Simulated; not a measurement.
# Ir8Cm4, PBE: a self-consistent calculation at fixed positions

Program: an electronic-structure code (development build), plane waves with its own PAW datasets. The cell is a crystal's, with a point defect. It was generated, and needn't be a real material.

## Input

Lengths are in Å, energies in eV and positions fractional. Keys for the starting density, mixing and convergence are left out.

```yaml
crystal:
  lattice:
    - [-3.80813, 7.735106, 3.896197]
    - [3.825884, 0.050673, 3.812604]
    - [3.822987, 3.848196, 0.05357]
  atoms:
    - { symbol: Ir, position: [0.321234, 0.941461, 0.618308] }
    - { symbol: Ir, position: [0.807593, 0.443701, 0.616008] }
    - { symbol: Cm, position: [0.052829, 0.679571, 0.626718] }
    - { symbol: Ir, position: [0.572323, 0.189174, 0.607614] }
    - { symbol: Ir, position: [0.32171, 0.925525, 0.127047] }
    - { symbol: Ir, position: [0.807756, 0.437165, 0.112336] }
    - { symbol: Ir, position: [0.317169, 0.434027, 0.649199] }
    - { symbol: Ir, position: [0.816354, 0.920057, 0.622422] }
    - { symbol: Ir, position: [0.00932, 0.999569, 0.996542] }
    - { symbol: Cm, position: [0.497633, 0.492106, 0.017605] }
    - { symbol: Cm, position: [0.132005, 0.396638, 0.214304] }
    - { symbol: Cm, position: [0.636829, 0.904087, 0.228234] }
kpoints:
  mp_grid: { grid: [2, 4, 4], shift: [0.5, 0.0, 0.5] }
magnetization:
  spin_polarized: false
scf:
  occupations: { method: fermi_dirac }
  lower_state_search: "off"
hamiltonian:
  pseudopotentials: { kind: paw }
  xc: pbe
basis:
  ecutwfc: 420
```

## Result

- Free energy: -160248.1704 eV per cell, -13354.0142 eV per atom (its zero depends on the PAW datasets)
- Energy extrapolated to zero smearing: -160247.1320 eV per cell
- Valence electrons: 208
- k-points at the start of the run: 16
- Spin: not polarised

Electrons near each atom are the smooth valence density's integral over a sphere (radii in Å: Ir 1.40, Cm 1.40). The spheres may overlap, only waves up to 11 Å⁻¹ are summed, and the values aren't ionic charges.

| Atom | Electrons |
|---|---|
| Ir 1 | 16.01 |
| Ir 2 | 16.06 |
| Cm 3 | 16.00 |
| Ir 4 | 16.03 |
| Ir 5 | 16.03 |
| Ir 6 | 16.13 |
| Ir 7 | 16.02 |
| Ir 8 | 16.11 |
| Ir 9 | 15.60 |
| Cm 10 | 15.55 |
| Cm 11 | 15.55 |
| Cm 12 | 15.53 |

Long-wave Fourier components of the smooth valence density, as its integral over the cell times exp(-iG·r), in electrons:

| h k l | d, Å | Re | Im |
|---|---|---|---|
| 1 0 0 | 8.890 | -1.52 | 1.86 |
| 0 1 1 | 4.624 | -3.39 | -3.42 |
| 1 0 1 | 4.599 | 1.56 | -1.33 |
| 0 1 0 | 4.568 | -1.32 | 0.74 |
| 1 1 1 | 4.459 | -7.93 | -13.6 |
| 2 0 0 | 4.445 | -12.1 | 11.9 |
| 1 -1 0 | 4.381 | -12.7 | -13.0 |
| 0 0 1 | 4.376 | -5.98 | 10.1 |
| 2 0 1 | 3.844 | -3.38 | -3.71 |
| 1 -1 -1 | 3.820 | -0.02 | 1.75 |
| 1 1 0 | 3.806 | -1.07 | 4.98 |
| 2 1 1 | 3.554 | 3.06 | 0.43 |
| 2 -1 0 | 3.501 | 6.58 | -0.92 |
| 1 0 -1 | 3.483 | 0.99 | -5.84 |

This state isn't known to be the ground state.
